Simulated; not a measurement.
# K2GaF6, PBE with spin-orbit coupling: a self-consistent calculation at fixed positions

Program: an electronic-structure code (development build), plane waves with its own PAW datasets. The cell is a crystal's, with a point defect. It was generated, and needn't be a real material.

## Input

Lengths are in Å, energies in eV and positions fractional. Keys for the starting density, mixing and convergence are left out.

```yaml
crystal:
  lattice:
    - [0.053033, 4.467043, 4.547305]
    - [4.442406, 0.079939, 4.520398]
    - [4.475249, 4.472979, 0.047096]
  atoms:
    - { symbol: K, position: [0.237626, 0.247763, 0.264642] }
    - { symbol: K, position: [0.752754, 0.758892, 0.747869] }
    - { symbol: Ga, position: [0.507932, 0.493985, 0.505946] }
    - { symbol: F, position: [0.697853, 0.294417, 0.285453] }
    - { symbol: F, position: [0.285615, 0.713579, 0.293186] }
    - { symbol: F, position: [0.289215, 0.692707, 0.715947] }
    - { symbol: F, position: [0.701124, 0.311332, 0.705054] }
    - { symbol: F, position: [0.291268, 0.298438, 0.717008] }
    - { symbol: F, position: [0.70798, 0.709208, 0.297659] }
kpoints:
  mp_grid: { grid: [4, 4, 4], shift: [0.0, 0.5, 0.5] }
magnetization:
  noncollinear: true
  spin_orbit: true
scf:
  occupations: { method: fermi_dirac }
hamiltonian:
  pseudopotentials: { kind: paw_fr }
  xc: pbe
total_charge: -1
basis:
  ecutwfc: 420
```

## Result

- Free energy: -11714.0238 eV per cell, -1301.5582 eV per atom (its zero depends on the PAW datasets)
- Energy extrapolated to zero smearing: -11714.0238 eV per cell
- Valence electrons: 74
- k-points at the start of the run: 32
- Spin: spinor wavefunctions, with every site's spin moment under 0.01 μB

Electrons near each atom are the smooth valence density's integral over a sphere (radii in Å: K 1.40, Ga 1.40, F 0.96). The spheres may overlap, only waves up to 11 Å⁻¹ are summed, and the values aren't ionic charges.

| Atom | Electrons |
|---|---|
| K 1 | 7.77 |
| K 2 | 7.77 |
| Ga 3 | 14.09 |
| F 4 | 6.73 |
| F 5 | 6.72 |
| F 6 | 6.76 |
| F 7 | 6.79 |
| F 8 | 6.74 |
| F 9 | 6.73 |

Long-wave Fourier components of the smooth valence density, as its integral over the cell times exp(-iG·r), in electrons:

| h k l | d, Å | Re | Im |
|---|---|---|---|
| 1 1 1 | 5.216 | -21.5 | 0.61 |
| 0 0 1 | 5.144 | -21.4 | 0.55 |
| 1 0 0 | 5.133 | -20.8 | 0.21 |
| 0 1 0 | 5.092 | -22.1 | -0.15 |
| 1 1 0 | 4.510 | 12.1 | 0.57 |
| 0 1 1 | 4.432 | 12.0 | -1.44 |
| 1 0 1 | 4.429 | 12.0 | -1.40 |
| 2 1 1 | 3.186 | 11.3 | 0.97 |
| 1 2 1 | 3.168 | 11.9 | -2.13 |
| 1 1 2 | 3.163 | 10.9 | -3.31 |
| 1 0 -1 | 3.154 | 11.1 | 0.10 |
| 0 1 -1 | 3.134 | 11.6 | 1.96 |
| 1 -1 0 | 3.103 | 12.0 | -1.11 |
| 2 2 1 | 2.731 | -4.66 | -0.49 |

This state isn't known to be the ground state.
